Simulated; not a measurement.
# Zr2Ga2Ni3Os, PBE with spin-orbit coupling: a self-consistent calculation at fixed positions

Program: an electronic-structure code (development build), plane waves with its own PAW datasets. The cell is a crystal's, with a point defect. It was generated, and needn't be a real material.

## Input

Lengths are in Å, energies in eV and positions fractional. Keys for the starting density, mixing and convergence are left out.

```yaml
crystal:
  lattice:
    - [-3.290613, 6.321837, 3.185555]
    - [3.076553, -0.01807, 3.007635]
    - [3.096739, 3.08311, -0.038256]
  atoms:
    - { symbol: Zr, position: [0.235602, 0.72883, 0.512125] }
    - { symbol: Zr, position: [0.751646, 0.265367, 0.484166] }
    - { symbol: Ga, position: [0.00691, 0.014621, 0.97845] }
    - { symbol: Ga, position: [0.510399, 0.507051, 0.002962] }
    - { symbol: Ni, position: [0.135234, 0.392666, 0.24766], spin: 2, spin_axis: [0.70864, 0.70552, -0.00875] }
    - { symbol: Ni, position: [0.621126, 0.865703, 0.25454], spin: 2, spin_axis: [0.70864, 0.70552, -0.00875] }
    - { symbol: Ni, position: [0.37533, 0.128876, 0.765203], spin: 2, spin_axis: [0.70864, 0.70552, -0.00875] }
    - { symbol: Os, position: [0.886668, 0.644735, 0.719448], spin: 2, spin_axis: [0.70864, 0.70552, -0.00875] }
kpoints:
  mp_grid: { grid: [3, 5, 5], shift: [0.5, 0.0, 0.0] }
magnetization:
  noncollinear: true
  spin_orbit: true
scf:
  occupations: { method: fermi_dirac }
hamiltonian:
  pseudopotentials: { kind: paw_fr }
  xc: pbe
basis:
  ecutwfc: 420
```

## Result

- Free energy: -44872.6127 eV per cell, -5609.0766 eV per atom (its zero depends on the PAW datasets)
- Energy extrapolated to zero smearing: -44872.5097 eV per cell
- Valence electrons: 120
- k-points at the start of the run: 75
- Spin: spinor wavefunctions, with every site's spin moment under 0.01 μB

Electrons near each atom are the smooth valence density's integral over a sphere (radii in Å: Zr 1.40, Ga 1.40, Ni 1.38, Os 1.40). The spheres may overlap, only waves up to 11 Å⁻¹ are summed, and the values aren't ionic charges.

| Atom | Electrons |
|---|---|
| Zr 1 | 10.28 |
| Zr 2 | 10.27 |
| Ga 3 | 12.29 |
| Ga 4 | 12.15 |
| Ni 5 | 17.75 |
| Ni 6 | 17.67 |
| Ni 7 | 17.67 |
| Os 8 | 15.07 |

Long-wave Fourier components of the smooth valence density, as its integral over the cell times exp(-iG·r), in electrons:

| h k l | d, Å | Re | Im |
|---|---|---|---|
| 1 0 0 | 7.391 | -1.17 | -3.34 |
| 1 0 1 | 3.735 | 0.87 | -2.40 |
| 0 1 1 | 3.711 | 6.29 | 3.28 |
| 2 0 0 | 3.695 | 5.95 | -7.24 |
| 0 1 0 | 3.668 | 0.08 | -0.82 |
| 0 0 1 | 3.589 | 4.69 | -3.24 |
| 1 -1 0 | 3.556 | 6.33 | 3.96 |
| 1 1 1 | 3.531 | 5.36 | 1.66 |
| 1 -1 -1 | 3.137 | -20.1 | -1.36 |
| 2 0 1 | 3.125 | -20.2 | 2.49 |
| 1 1 0 | 3.069 | -20.0 | 1.94 |
| 1 0 -1 | 2.885 | -6.45 | -1.59 |
| 2 -1 0 | 2.881 | -3.37 | 3.65 |
| 2 1 1 | 2.835 | -1.23 | 2.01 |

This state isn't known to be the ground state.
